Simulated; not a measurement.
# HoSi2Cd2, PBE: a self-consistent calculation at fixed positions

Program: an electronic-structure code (development build), plane waves with its own PAW datasets. The cell is a known structure type with other elements put in, then strained and with its atoms displaced. It was generated, and needn't be a real material.

## Input

Lengths are in Å, energies in eV and positions fractional. Keys for the starting density, mixing and convergence are left out.

```yaml
crystal:
  lattice:
    - [0.063139, 4.344778, -0.039823]
    - [4.292411, 0.063139, 0.189915]
    - [1.942176, 2.253361, -5.300082]
  atoms:
    - { symbol: Ho, position: [0.023241, 0.023515, 0.993925] }
    - { symbol: Si, position: [0.382644, 0.407158, 0.279973] }
    - { symbol: Si, position: [0.613118, 0.607913, 0.759661] }
    - { symbol: Cd, position: [0.703239, 0.289228, 0.547413] }
    - { symbol: Cd, position: [0.27901, 0.731408, 0.495206] }
kpoints:
  mp_grid: { grid: [5, 5, 4], shift: [0.0, 0.5, 0.5] }
magnetization:
  spin_polarized: false
scf:
  occupations: { method: fermi_dirac }
  lower_state_search: "off"
hamiltonian:
  pseudopotentials: { kind: paw }
  xc: pbe
basis:
  ecutwfc: 420
```

## Result

- Free energy: -29094.5566 eV per cell, -5818.9113 eV per atom (its zero depends on the PAW datasets)
- Energy extrapolated to zero smearing: -29094.2088 eV per cell
- Valence electrons: 69
- k-points at the start of the run: 50
- Spin: not polarised

Electrons near each atom are the smooth valence density's integral over a sphere (radii in Å: Ho 1.40, Si 1.40, Cd 1.40). The spheres may overlap, only waves up to 11 Å⁻¹ are summed, and the values aren't ionic charges.

| Atom | Electrons |
|---|---|
| Ho 1 | 18.90 |
| Si 2 | 3.75 |
| Si 3 | 3.84 |
| Cd 4 | 19.32 |
| Cd 5 | 19.29 |

Long-wave Fourier components of the smooth valence density, as its integral over the cell times exp(-iG·r), in electrons:

| h k l | d, Å | Re | Im |
|---|---|---|---|
| 0 0 1 | 5.359 | -16.5 | 5.31 |
| 0 1 0 | 4.100 | 6.88 | -1.85 |
| 1 0 1 | 4.054 | 15.8 | -1.63 |
| 1 0 0 | 3.997 | 5.37 | -2.80 |
| 0 1 1 | 3.858 | 23.9 | -3.43 |
| 1 1 1 | 3.095 | -11.4 | 0.02 |
| 1 -1 0 | 3.002 | -8.67 | -2.81 |
| 0 1 -1 | 2.870 | 14.7 | -2.33 |
| 1 0 2 | 2.787 | 16.6 | -1.73 |
| 1 1 0 | 2.740 | 37.7 | -3.94 |
| 1 0 -1 | 2.732 | 23.3 | -0.32 |
| 1 -1 1 | 2.709 | 36.8 | 0.20 |
| 0 0 2 | 2.679 | 33.5 | -4.83 |
| 0 1 2 | 2.630 | 2.20 | 2.67 |

This state isn't known to be the ground state.
